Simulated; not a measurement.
# La4Os8, a composed functional: a self-consistent calculation at fixed positions

Program: an electronic-structure code (development build), plane waves with its own PAW datasets. The cell is a slab in vacuum. It was generated, and needn't be a real material.

## Input

Lengths are in Å, energies in eV and positions fractional. Keys for the starting density, mixing and convergence are left out.

```yaml
crystal:
  lattice:
    - [5.411958, 0.0, 0.0]
    - [-0.170864, 7.859552, 0.0]
    - [0.0, 0.0, 21.166193]
  atoms:
    - { symbol: La, position: [0.37858, 0.376874, 0.46939047] }
    - { symbol: La, position: [0.8877, 0.87831, 0.59661653] }
    - { symbol: La, position: [0.870895, 0.626279, 0.46763043] }
    - { symbol: La, position: [0.389742, 0.136187, 0.59841621] }
    - { symbol: Os, position: [0.626916, 0.009481, 0.46547171] }
    - { symbol: Os, position: [0.124131, 0.514598, 0.5969464] }
    - { symbol: Os, position: [0.144036, 0.012414, 0.46957298] }
    - { symbol: Os, position: [0.64449, 0.508978, 0.59574063] }
    - { symbol: Os, position: [0.385892, 0.750043, 0.40158379] }
    - { symbol: Os, position: [0.879068, 0.263129, 0.53025947] }
    - { symbol: Os, position: [0.890494, 0.258591, 0.40419879] }
    - { symbol: Os, position: [0.370501, 0.760118, 0.53061776] }
kpoints:
  mp_grid: { grid: [4, 3, 1], shift: [0.0, 0.5, 0.0] }
magnetization:
  spin_polarized: false
scf:
  occupations: { method: methfessel_paxton, width: 0.1876 }
  lower_state_search: "off"
hamiltonian:
  pseudopotentials: { kind: paw }
  xc:
    exchange: { pbe: { weight: 1.0, kappa: 0.732, mu: 0.2177 } }
    correlation: { pbe: { weight: 1.0, beta: 0.0859 } }
efield:
  axis: 3
  dipole_correction: true
basis:
  ecutwfc: 420
```

## Result

- Free energy: -115890.0662 eV per cell, -9657.5055 eV per atom (its zero depends on the PAW datasets)
- Energy extrapolated to zero smearing: -115890.0622 eV per cell
- Valence electrons: 172
- k-points at the start of the run: 7
- Spin: not polarised

Electrons near each atom are the smooth valence density's integral over a sphere (radii in Å: La 1.40, Os 1.40). The spheres may overlap, only waves up to 11 Å⁻¹ are summed, and the values aren't ionic charges.

| Atom | Electrons |
|---|---|
| La 1 | 8.36 |
| La 2 | 8.32 |
| La 3 | 8.34 |
| La 4 | 8.30 |
| Os 5 | 14.72 |
| Os 6 | 14.65 |
| Os 7 | 14.75 |
| Os 8 | 14.67 |
| Os 9 | 14.56 |
| Os 10 | 14.79 |
| Os 11 | 14.62 |
| Os 12 | 14.75 |

Long-wave Fourier components of the smooth valence density, as its integral over the cell times exp(-iG·r), in electrons:

| h k l | d, Å | Re | Im |
|---|---|---|---|
| 0 0 1 | 21.166 | -152 | 7.57 |
| 0 0 2 | 10.583 | 103 | -10.3 |
| 0 1 0 | 7.860 | -1.65 | -0.23 |
| 0 1 1 | 7.368 | -2.17 | -12.0 |
| 0 1 -1 | 7.368 | -0.20 | 13.2 |
| 0 0 3 | 7.055 | -43.7 | 6.59 |
| 0 1 2 | 6.310 | 10.1 | 19.7 |
| 0 1 -2 | 6.310 | 6.41 | -22.6 |
| 1 0 0 | 5.411 | 0.60 | -0.27 |
| 0 0 4 | 5.292 | -3.68 | 1.43 |
| 0 1 3 | 5.250 | -18.7 | -21.2 |
| 0 1 -3 | 5.250 | -13.7 | 25.9 |
| 1 0 1 | 5.242 | -1.08 | 1.50 |
| 1 0 -1 | 5.242 | 0.08 | -0.87 |

This state isn't known to be the ground state.
